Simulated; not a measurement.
# RbKLi2S2, HSE06: a self-consistent calculation at fixed positions

Program: an electronic-structure code (development build), plane waves with its own PAW datasets. The cell is a crystal's, with a point defect. It was generated, and needn't be a real material.

## Input

Lengths are in Å, energies in eV and positions fractional. Keys for the starting density, mixing and convergence are left out.

```yaml
crystal:
  lattice:
    - [2.721927, 4.66797, 0.020945]
    - [-2.724794, 4.669625, 0.009029]
    - [0.019569, 0.028422, 8.97917]
  atoms:
    - { symbol: Rb, position: [0.013641, 0.964316, 0.003491] }
    - { symbol: K, position: [0.004242, 0.984137, 0.487018] }
    - { symbol: Li, position: [0.673378, 0.655746, 0.261522] }
    - { symbol: Li, position: [0.452347, 0.265761, 0.733516] }
    - { symbol: S, position: [0.175228, 0.409976, 0.273733] }
    - { symbol: S, position: [0.710618, 0.696734, 0.732404] }
kpoints:
  mp_grid: { grid: [3, 3, 1], shift: [0, 0, 0] }
magnetization:
  spin_polarized: false
scf:
  occupations: { method: fermi_dirac, width: 0.0103 }
hamiltonian:
  pseudopotentials: { kind: paw }
  xc: hse06
basis:
  ecutwfc: 420
```

## Result

The hybrid ran on the mesh above. Its free energy and density were then corrected to a 4×4×2 mesh, by adding the change that a PBE run showed between the two meshes.

- Free energy: -7027.7078 eV per cell, -1171.2846 eV per atom (its zero depends on the PAW datasets)
- Valence electrons: 36
- k-points at the start of the run: 5
- Spin: not polarised

Electrons near each atom are the smooth valence density's integral over a sphere (radii in Å: Rb 1.40, K 1.40, Li 1.40, S 1.32). The spheres may overlap, only waves up to 11 Å⁻¹ are summed, and the values aren't ionic charges.

| Atom | Electrons |
|---|---|
| Rb 1 | 7.44 |
| K 2 | 7.80 |
| Li 3 | 2.41 |
| Li 4 | 2.25 |
| S 5 | 5.18 |
| S 6 | 5.12 |

Long-wave Fourier components of the smooth valence density, as its integral over the cell times exp(-iG·r), in electrons:

| h k l | d, Å | Re | Im |
|---|---|---|---|
| 0 0 1 | 8.979 | -2.15 | -0.80 |
| 0 1 0 | 4.706 | 5.91 | 3.65 |
| 1 0 0 | 4.704 | 11.0 | 0.92 |
| 1 1 0 | 4.669 | 3.43 | 1.37 |
| 0 0 2 | 4.489 | -0.24 | 1.02 |
| 1 0 1 | 4.178 | -5.86 | -4.96 |
| 0 1 -1 | 4.169 | 2.51 | -1.92 |
| 0 1 1 | 4.167 | -2.34 | 3.17 |
| 1 0 -1 | 4.154 | 4.84 | 4.36 |
| 1 1 1 | 4.153 | 1.09 | 0.22 |
| 1 1 -1 | 4.131 | -0.28 | 0.15 |
| 1 0 2 | 3.259 | 13.0 | -0.42 |
| 0 1 -2 | 3.249 | 14.0 | 0.56 |
| 0 1 2 | 3.248 | 14.8 | 0.62 |

This state isn't known to be the ground state.
